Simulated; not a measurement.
# Co4Ge4, PBE: a self-consistent calculation at fixed positions

Program: an electronic-structure code (development build), plane waves with its own PAW datasets. The cell is a known structure type with other elements put in, then strained and with its atoms displaced. It was generated, and needn't be a real material.

## Input

Lengths are in Å, energies in eV and positions fractional. Keys for the starting density, mixing and convergence are left out.

```yaml
crystal:
  lattice:
    - [6.412065, 0.074116, 0.017963]
    - [0.065194, 5.390287, -0.159273]
    - [0.009009, -0.090813, 3.291426]
  atoms:
    - { symbol: Co, position: [0.206887, 0.008316, 0.276455] }
    - { symbol: Co, position: [0.790704, 0.004623, 0.742486] }
    - { symbol: Co, position: [0.707029, 0.496528, 0.766248] }
    - { symbol: Co, position: [0.307519, 0.516212, 0.259412] }
    - { symbol: Ge, position: [0.555844, 0.181003, 0.239757] }
    - { symbol: Ge, position: [0.448507, 0.809672, 0.733284] }
    - { symbol: Ge, position: [0.059571, 0.308534, 0.766629] }
    - { symbol: Ge, position: [0.939308, 0.685808, 0.264982] }
kpoints:
  mp_grid: { grid: [3, 4, 6], shift: [0.5, 0.5, 0.0] }
magnetization:
  spin_polarized: false
scf:
  occupations: { method: fermi_dirac }
  lower_state_search: "off"
hamiltonian:
  pseudopotentials: { kind: paw }
  xc: pbe
basis:
  ecutwfc: 420
```

## Result

- Free energy: -37685.5231 eV per cell, -4710.6904 eV per atom (its zero depends on the PAW datasets)
- Energy extrapolated to zero smearing: -37685.4136 eV per cell
- Valence electrons: 124
- k-points at the start of the run: 36
- Spin: not polarised

Electrons near each atom are the smooth valence density's integral over a sphere (radii in Å: Co 1.39, Ge 1.40). The spheres may overlap, only waves up to 11 Å⁻¹ are summed, and the values aren't ionic charges.

| Atom | Electrons |
|---|---|
| Co 1 | 16.86 |
| Co 2 | 16.89 |
| Co 3 | 16.87 |
| Co 4 | 16.84 |
| Ge 5 | 13.26 |
| Ge 6 | 13.31 |
| Ge 7 | 13.21 |
| Ge 8 | 13.19 |

Long-wave Fourier components of the smooth valence density, as its integral over the cell times exp(-iG·r), in electrons:

| h k l | d, Å | Re | Im |
|---|---|---|---|
| 1 0 0 | 6.411 | -1.94 | 0.92 |
| 0 1 0 | 5.383 | 0.48 | 0.10 |
| 1 1 0 | 4.172 | 0.69 | -1.51 |
| 1 -1 0 | 4.075 | -0.30 | 0.99 |
| 0 0 1 | 3.287 | -2.57 | 0.08 |
| 2 0 0 | 3.205 | -13.4 | 1.27 |
| 1 0 1 | 2.933 | -34.5 | 4.10 |
| 1 0 -1 | 2.917 | 33.8 | 2.26 |
| 0 1 -1 | 2.880 | -4.64 | -3.13 |
| 2 1 0 | 2.783 | -24.2 | -2.37 |
| 0 1 1 | 2.737 | -1.88 | -3.14 |
| 2 -1 0 | 2.725 | 22.1 | -3.19 |
| 0 2 0 | 2.691 | 21.7 | -5.06 |
| 1 1 -1 | 2.634 | -30.2 | 0.38 |

This state isn't known to be the ground state.
